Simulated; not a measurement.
# Ni2O4H2, a composed functional: a self-consistent calculation at fixed positions

Program: an electronic-structure code (development build), plane waves with its own PAW datasets. The cell is a known structure type with other elements put in, at an estimated volume. It was generated, and needn't be a real material.

## Input

Lengths are in Å, energies in eV and positions fractional. Keys for the starting density, mixing and convergence are left out.

```yaml
crystal:
  lattice:
    - [4.8755586, 0.0, 0.0]
    - [0.0, 4.33427454, 0.0]
    - [0.0, 0.0, 2.96455517]
  atoms:
    - { symbol: Ni, position: [0.0, 0.2384, 0.0] }
    - { symbol: Ni, position: [0.5, 0.7616, 0.5] }
    - { symbol: O, position: [0.3205, 0.4816, 0.0] }
    - { symbol: O, position: [0.8205, 0.5184, 0.5] }
    - { symbol: O, position: [0.6207, 0.9925, 0.0] }
    - { symbol: O, position: [0.1207, 0.0075, 0.5] }
    - { symbol: H, position: [0.5093, 0.2044, 0.0] }
    - { symbol: H, position: [0.0093, 0.7956, 0.5] }
kpoints:
  mp_grid: { grid: [4, 4, 6], shift: [0.5, 0.5, 0.5] }
magnetization:
  spin_polarized: false
scf:
  occupations: { method: fermi_dirac, width: 0.0496 }
  lower_state_search: "off"
hamiltonian:
  pseudopotentials: { kind: paw }
  xc: { exchange: { pbe: 0.31, rpbe: 0.69 }, correlation: vwn5 }
basis:
  ecutwfc: 420
```

## Result

- Free energy: -14083.1569 eV per cell, -1760.3946 eV per atom (its zero depends on the PAW datasets)
- Energy extrapolated to zero smearing: -14083.1375 eV per cell
- Valence electrons: 62
- k-points at the start of the run: 12
- Spin: not polarised

Electrons near each atom are the smooth valence density's integral over a sphere (radii in Å: Ni 1.38, O 0.95, H 0.66). The spheres may overlap, only waves up to 11 Å⁻¹ are summed, and the values aren't ionic charges.

| Atom | Electrons |
|---|---|
| Ni 1 | 18.20 |
| Ni 2 | 18.20 |
| O 3 | 5.62 |
| O 4 | 5.62 |
| O 5 | 5.85 |
| O 6 | 5.85 |
| H 7 | 0.89 |
| H 8 | 0.89 |

Long-wave Fourier components of the smooth valence density, as the integral over the cell of the density times exp(-iG·r), in electrons:

| h k l | d, Å | Re | Im |
|---|---|---|---|
| 0 1 0 | 4.334 | 2.61 | 0.00 |
| 1 1 0 | 3.239 | -1.20 | -26.5 |
| 1 -1 0 | 3.239 | 1.20 | 26.5 |
| 1 0 1 | 2.533 | 14.7 | -1.65 |
| 1 0 -1 | 2.533 | 14.7 | -1.65 |
| 0 1 1 | 2.447 | 0.00 | -25.5 |
| 0 1 -1 | 2.447 | 0.00 | -25.5 |
| 2 0 0 | 2.438 | 20.6 | -1.82 |
| 1 1 1 | 2.187 | -0.65 | 10.8 |
| 1 1 -1 | 2.187 | -0.65 | 10.8 |
| 1 -1 1 | 2.187 | -0.65 | 10.8 |
| 1 -1 -1 | 2.187 | -0.65 | 10.8 |
| 0 2 0 | 2.167 | -9.44 | 0.00 |
| 2 1 0 | 2.125 | 6.27 | -11.6 |

This state isn't known to be the ground state. Spin polarisation was switched off, and a magnetic state may lie much lower.
